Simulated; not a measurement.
# Mn2Sb2S4Br2, PBE: a self-consistent calculation at fixed positions

Program: an electronic-structure code (development build), plane waves with its own PAW datasets. The cell is strained, with displaced atoms. It was generated, and needn't be a real material.

## Input

Lengths are in Å, energies in eV and positions fractional. Keys for the starting density, mixing and convergence are left out.

```yaml
crystal:
  lattice:
    - [-0.005719, 3.82618, -0.018072]
    - [6.306582, -1.922497, -0.006599]
    - [0.190122, 0.044727, -9.509293]
  atoms:
    - { symbol: Mn, position: [0.01605, 0.006318, 0.482288] }
    - { symbol: Sb, position: [0.338139, 0.582048, 0.799941] }
    - { symbol: Sb, position: [0.693307, 0.368968, 0.182884] }
    - { symbol: S, position: [0.906854, 0.851043, 0.762677] }
    - { symbol: S, position: [0.120917, 0.173324, 0.221049] }
    - { symbol: Br, position: [0.352142, 0.725385, 0.437041] }
    - { symbol: Br, position: [0.664314, 0.300987, 0.557927] }
    - { symbol: S, position: [0.384332, 0.707934, 0.03916] }
    - { symbol: S, position: [0.637439, 0.263788, 0.936818] }
    - { symbol: Mn, position: [0.994928, 0.002438, 0.988029] }
kpoints:
  mp_grid: { grid: [5, 3, 2], shift: [0.5, 0.0, 0.5] }
magnetization:
  spin_polarized: false
scf:
  occupations: { method: fermi_dirac }
  lower_state_search: "off"
hamiltonian:
  pseudopotentials: { kind: paw }
  xc: pbe
basis:
  ecutwfc: 420
```

## Result

- Free energy: -29940.2497 eV per cell, -2994.0250 eV per atom (its zero depends on the PAW datasets)
- Energy extrapolated to zero smearing: -29940.0024 eV per cell
- Valence electrons: 98
- k-points at the start of the run: 15
- Spin: not polarised

Electrons near each atom are the smooth valence density's integral over a sphere (radii in Å: Mn 1.40, Sb 1.40, S 1.32, Br 1.40). The spheres may overlap, only waves up to 11 Å⁻¹ are summed, and the values aren't ionic charges.

| Atom | Electrons |
|---|---|
| Mn 1 | 13.94 |
| Sb 2 | 13.03 |
| Sb 3 | 13.28 |
| S 4 | 5.35 |
| S 5 | 5.62 |
| Br 6 | 6.02 |
| Br 7 | 6.01 |
| S 8 | 5.28 |
| S 9 | 5.31 |
| Mn 10 | 14.24 |

Long-wave Fourier components of the smooth valence density, as its integral over the cell times exp(-iG·r), in electrons:

| h k l | d, Å | Re | Im |
|---|---|---|---|
| 0 0 1 | 9.508 | 10.1 | 0.71 |
| 0 1 0 | 6.302 | 8.00 | -4.11 |
| 0 1 1 | 5.308 | -20.0 | -4.40 |
| 0 1 -1 | 5.199 | 9.57 | 0.50 |
| 0 0 2 | 4.754 | 13.5 | 3.24 |
| 0 1 2 | 3.837 | 17.6 | 5.63 |
| 0 1 -2 | 3.755 | 40.0 | -3.83 |
| 1 -1 0 | 3.664 | 16.1 | 1.30 |
| 1 0 0 | 3.658 | 10.4 | 0.18 |
| 1 0 1 | 3.432 | 5.77 | 0.51 |
| 1 -1 1 | 3.422 | -11.5 | 5.15 |
| 1 -1 -1 | 3.416 | 12.0 | -1.94 |
| 1 0 -1 | 3.396 | -11.2 | 4.19 |
| 0 0 3 | 3.170 | -17.4 | -3.43 |

This state isn't known to be the ground state.
